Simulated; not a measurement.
# Rh8Y4Si8, r2SCAN: a self-consistent calculation at fixed positions

Program: an electronic-structure code (development build), plane waves with its own PAW datasets. The cell is strained, with displaced atoms. It was generated, and needn't be a real material.

## Input

Lengths are in Å, energies in eV and positions fractional. Keys for the starting density, mixing and convergence are left out.

```yaml
crystal:
  lattice:
    - [1.938102, 5.82926, 4.842159]
    - [7.963155, -0.07219, 0.002366]
    - [1.971286, 2.015161, -4.943508]
  atoms:
    - { symbol: Rh, position: [0.371665, 0.444133, 0.874491], spin: 1.0 }
    - { symbol: Rh, position: [0.368113, 0.939361, 0.878476], spin: 1.0 }
    - { symbol: Rh, position: [0.882631, 0.176498, 0.387983], spin: 1.0 }
    - { symbol: Rh, position: [0.872368, 0.695651, 0.360687], spin: 1.0 }
    - { symbol: Rh, position: [0.128193, 0.313212, 0.631718], spin: 1.0 }
    - { symbol: Rh, position: [0.122294, 0.813624, 0.623834], spin: 1.0 }
    - { symbol: Rh, position: [0.622882, 0.055563, 0.131908], spin: 1.0 }
    - { symbol: Rh, position: [0.626269, 0.561036, 0.12758], spin: 1.0 }
    - { symbol: "Y", position: [0.00185, 0.99923, 0.99823], spin: 0.0 }
    - { symbol: "Y", position: [0.001328, 0.503724, 0.992198], spin: 0.0 }
    - { symbol: "Y", position: [0.503025, 0.248115, 0.50125], spin: 0.0 }
    - { symbol: "Y", position: [0.495661, 0.74751, 0.498101], spin: 0.0 }
    - { symbol: Si, position: [0.181818, 0.095636, 0.436544], spin: 0.0 }
    - { symbol: Si, position: [0.193095, 0.594055, 0.445671], spin: 0.0 }
    - { symbol: Si, position: [0.685018, 0.339689, 0.930275], spin: 0.0 }
    - { symbol: Si, position: [0.685947, 0.847783, 0.931841], spin: 0.0 }
    - { symbol: Si, position: [0.313837, 0.152986, 0.059205], spin: 0.0 }
    - { symbol: Si, position: [0.311847, 0.657738, 0.058326], spin: 0.0 }
    - { symbol: Si, position: [0.81848, 0.403772, 0.567176], spin: 0.0 }
    - { symbol: Si, position: [0.820432, 0.904011, 0.564291], spin: 0.0 }
kpoints:
  mp_grid: { grid: [3, 3, 4], shift: [0.5, 0.5, 0.0] }
magnetization:
  spin_polarized: true
scf:
  occupations: { method: fermi_dirac }
hamiltonian:
  pseudopotentials: { kind: paw }
  xc: r2scan
basis:
  ecutwfc: 500
```

## Result

- Free energy: -71896.3390 eV per cell, -3594.8170 eV per atom (its zero depends on the PAW datasets)
- Energy extrapolated to zero smearing: -71896.2163 eV per cell
- Valence electrons: 212
- k-points at the start of the run: 19
- Spin: collinear, with every site's spin moment under 0.01 μB

Electrons near each atom are the smooth valence density's integral over a sphere (radii in Å: Rh 1.40, Y 1.40, Si 1.40). The spheres may overlap, only waves up to 11 Å⁻¹ are summed, and the values aren't ionic charges.

| Atom | Electrons |
|---|---|
| Rh 1 | 16.85 |
| Rh 2 | 16.84 |
| Rh 3 | 16.84 |
| Rh 4 | 16.79 |
| Rh 5 | 16.83 |
| Rh 6 | 16.91 |
| Rh 7 | 16.82 |
| Rh 8 | 16.73 |
| Y 9 | 8.93 |
| Y 10 | 8.90 |
| Y 11 | 8.90 |
| Y 12 | 8.91 |
| Si 13 | 4.20 |
| Si 14 | 4.16 |
| Si 15 | 3.97 |
| Si 16 | 4.11 |
| Si 17 | 4.23 |
| Si 18 | 4.21 |
| Si 19 | 4.08 |
| Si 20 | 4.30 |

Long-wave Fourier components of the smooth valence density, as its integral over the cell times exp(-iG·r), in electrons:

| h k l | d, Å | Re | Im |
|---|---|---|---|
| 1 0 0 | 7.248 | 1.14 | -1.54 |
| 0 1 0 | 7.058 | 1.95 | 1.86 |
| 1 1 0 | 6.183 | 0.82 | 0.94 |
| 0 1 1 | 5.282 | 0.98 | -0.13 |
| 0 0 1 | 5.104 | 0.05 | 0.52 |
| 1 0 -1 | 4.917 | -81.6 | -2.61 |
| 1 -1 -1 | 4.395 | -0.07 | -0.18 |
| 1 -1 0 | 4.383 | 2.53 | 0.86 |
| 1 1 1 | 4.153 | -1.84 | 0.65 |
| 2 1 0 | 3.772 | -0.25 | -0.09 |
| 1 1 -1 | 3.751 | -2.94 | -2.47 |
| 1 2 0 | 3.691 | 14.5 | 0.12 |
| 0 2 1 | 3.690 | 17.0 | 0.36 |
| 1 0 1 | 3.689 | 17.2 | 0.52 |

This state isn't known to be the ground state.
